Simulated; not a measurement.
# Pb4Te4, PBEsol: a self-consistent calculation at fixed positions

Program: an electronic-structure code (development build), plane waves with its own PAW datasets. The cell is strained, with displaced atoms. It was generated, and needn't be a real material.

## Input

Lengths are in Å, energies in eV and positions fractional. Keys for the starting density, mixing and convergence are left out.

```yaml
crystal:
  lattice:
    - [-3.152003, 6.357389, 3.124228]
    - [3.138332, -3.217188, 6.311772]
    - [3.166719, 3.197957, -0.023809]
  atoms:
    - { symbol: Pb, position: [0.012448, 0.017908, 0.021042] }
    - { symbol: Pb, position: [0.008128, 0.528417, 0.508098] }
    - { symbol: Pb, position: [0.476678, 0.726826, 0.805637] }
    - { symbol: Pb, position: [0.465489, 0.230554, 0.327256] }
    - { symbol: Te, position: [0.260891, 0.389563, 0.847971] }
    - { symbol: Te, position: [0.223679, 0.906446, 0.438687] }
    - { symbol: Te, position: [0.763806, 0.123851, 0.622471] }
    - { symbol: Te, position: [0.784697, 0.589288, 0.142019] }
kpoints:
  mp_grid: { grid: [3, 3, 4], shift: [0.0, 0.5, 0.5] }
magnetization:
  spin_polarized: false
scf:
  occupations: { method: fermi_dirac, width: 0.0325 }
  lower_state_search: "off"
hamiltonian:
  pseudopotentials: { kind: paw }
  xc: pbesol
basis:
  ecutwfc: 420
```

## Result

- Free energy: -74626.9862 eV per cell, -9328.3733 eV per atom (its zero depends on the PAW datasets)
- Energy extrapolated to zero smearing: -74626.9862 eV per cell
- Valence electrons: 120
- k-points at the start of the run: 18
- Spin: not polarised

Electrons near each atom are the smooth valence density's integral over a sphere (radii in Å: Pb 1.40, Te 1.40). The spheres may overlap, only waves up to 11 Å⁻¹ are summed, and the values aren't ionic charges.

| Atom | Electrons |
|---|---|
| Pb 1 | 12.00 |
| Pb 2 | 12.02 |
| Pb 3 | 11.90 |
| Pb 4 | 12.02 |
| Te 5 | 14.22 |
| Te 6 | 14.22 |
| Te 7 | 14.09 |
| Te 8 | 14.14 |

Long-wave Fourier components of the smooth valence density, as its integral over the cell times exp(-iG·r), in electrons:

| h k l | d, Å | Re | Im |
|---|---|---|---|
| 0 1 0 | 7.620 | -1.19 | -2.98 |
| 1 0 0 | 7.287 | 6.13 | -6.06 |
| 1 -1 0 | 5.818 | 0.84 | -5.91 |
| 1 1 0 | 4.847 | 1.62 | 0.56 |
| 1 0 1 | 4.302 | 5.18 | -1.07 |
| 0 0 1 | 4.298 | -6.60 | 4.02 |
| 1 -1 1 | 3.858 | -7.38 | 7.88 |
| 0 2 0 | 3.810 | 11.3 | -9.93 |
| 0 1 1 | 3.809 | -6.73 | 2.70 |
| 0 1 -1 | 3.681 | -9.82 | 5.51 |
| 1 -2 0 | 3.659 | -4.70 | 3.25 |
| 1 1 1 | 3.644 | -8.09 | -0.81 |
| 2 0 0 | 3.644 | -7.72 | 8.41 |
| 2 -1 0 | 3.546 | -2.70 | -11.3 |

This state isn't known to be the ground state.
